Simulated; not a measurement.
# Sn8Pd2, BLYP: a self-consistent calculation at fixed positions

Program: an electronic-structure code (development build), plane waves with its own PAW datasets. The cell is a known structure type with other elements put in, at an estimated volume. It was generated, and needn't be a real material.

## Input

Lengths are in Å, energies in eV and positions fractional. Keys for the starting density, mixing and convergence are left out.

```yaml
crystal:
  lattice:
    - [-6.35150571, 0.0, 0.0]
    - [0.0, -6.38029894, 0.0]
    - [0.0, 3.19014947, 5.65002956]
  atoms:
    - { symbol: Sn, position: [0.827, 0.798, 0.25] }
    - { symbol: Sn, position: [0.173, 0.452, 0.25] }
    - { symbol: Sn, position: [0.673, 0.298, 0.25] }
    - { symbol: Sn, position: [0.327, 0.952, 0.25] }
    - { symbol: Pd, position: [0.0, 0.0, 0.0] }
    - { symbol: Pd, position: [0.5, 0.5, 0.0] }
    - { symbol: Sn, position: [0.673, 0.702, 0.75] }
    - { symbol: Sn, position: [0.327, 0.048, 0.75] }
    - { symbol: Sn, position: [0.827, 0.202, 0.75] }
    - { symbol: Sn, position: [0.173, 0.548, 0.75] }
kpoints:
  mp_grid: { grid: [3, 3, 3], shift: [0.5, 0.0, 0.5] }
magnetization:
  spin_polarized: false
scf:
  occupations: { method: fermi_dirac, width: 0.0144 }
  lower_state_search: "off"
hamiltonian:
  pseudopotentials: { kind: paw }
  xc: blyp
basis:
  ecutwfc: 420
```

## Result

- Free energy: -62299.7339 eV per cell, -6229.9734 eV per atom (its zero depends on the PAW datasets)
- Energy extrapolated to zero smearing: -62299.7336 eV per cell
- Valence electrons: 148
- k-points at the start of the run: 8
- Spin: not polarised

Electrons near each atom are the smooth valence density's integral over a sphere (radii in Å: Sn 1.40, Pd 1.40). The spheres may overlap, only waves up to 11 Å⁻¹ are summed, and the values aren't ionic charges.

| Atom | Electrons |
|---|---|
| Sn 1 | 12.31 |
| Sn 2 | 12.31 |
| Sn 3 | 12.31 |
| Sn 4 | 12.31 |
| Pd 5 | 17.54 |
| Pd 6 | 17.54 |
| Sn 7 | 12.31 |
| Sn 8 | 12.31 |
| Sn 9 | 12.31 |
| Sn 10 | 12.31 |

Long-wave Fourier components of the smooth valence density, as its integral over the cell times exp(-iG·r), in electrons:

| h k l | d, Å | Re | Im |
|---|---|---|---|
| 0 0 1 | 5.650 | 31.5 | 0.00 |
| 1 1 0 | 4.182 | 15.9 | 0.00 |
| 1 1 -1 | 4.182 | 15.9 | 0.00 |
| 1 -1 0 | 4.182 | 15.9 | 0.00 |
| 1 -1 1 | 4.182 | 15.9 | 0.00 |
| 0 2 -1 | 3.190 | -14.5 | 0.00 |
| 2 0 0 | 3.176 | -14.4 | 0.00 |
| 1 1 1 | 2.889 | 32.3 | 0.00 |
| 1 1 -2 | 2.889 | 32.3 | 0.00 |
| 1 -1 2 | 2.889 | 32.3 | 0.00 |
| 1 -1 -1 | 2.889 | 32.3 | 0.00 |
| 0 0 2 | 2.825 | -39.6 | 0.00 |
| 0 2 0 | 2.778 | 21.9 | 0.00 |
| 0 2 -2 | 2.778 | 21.9 | 0.00 |

This state isn't known to be the ground state.
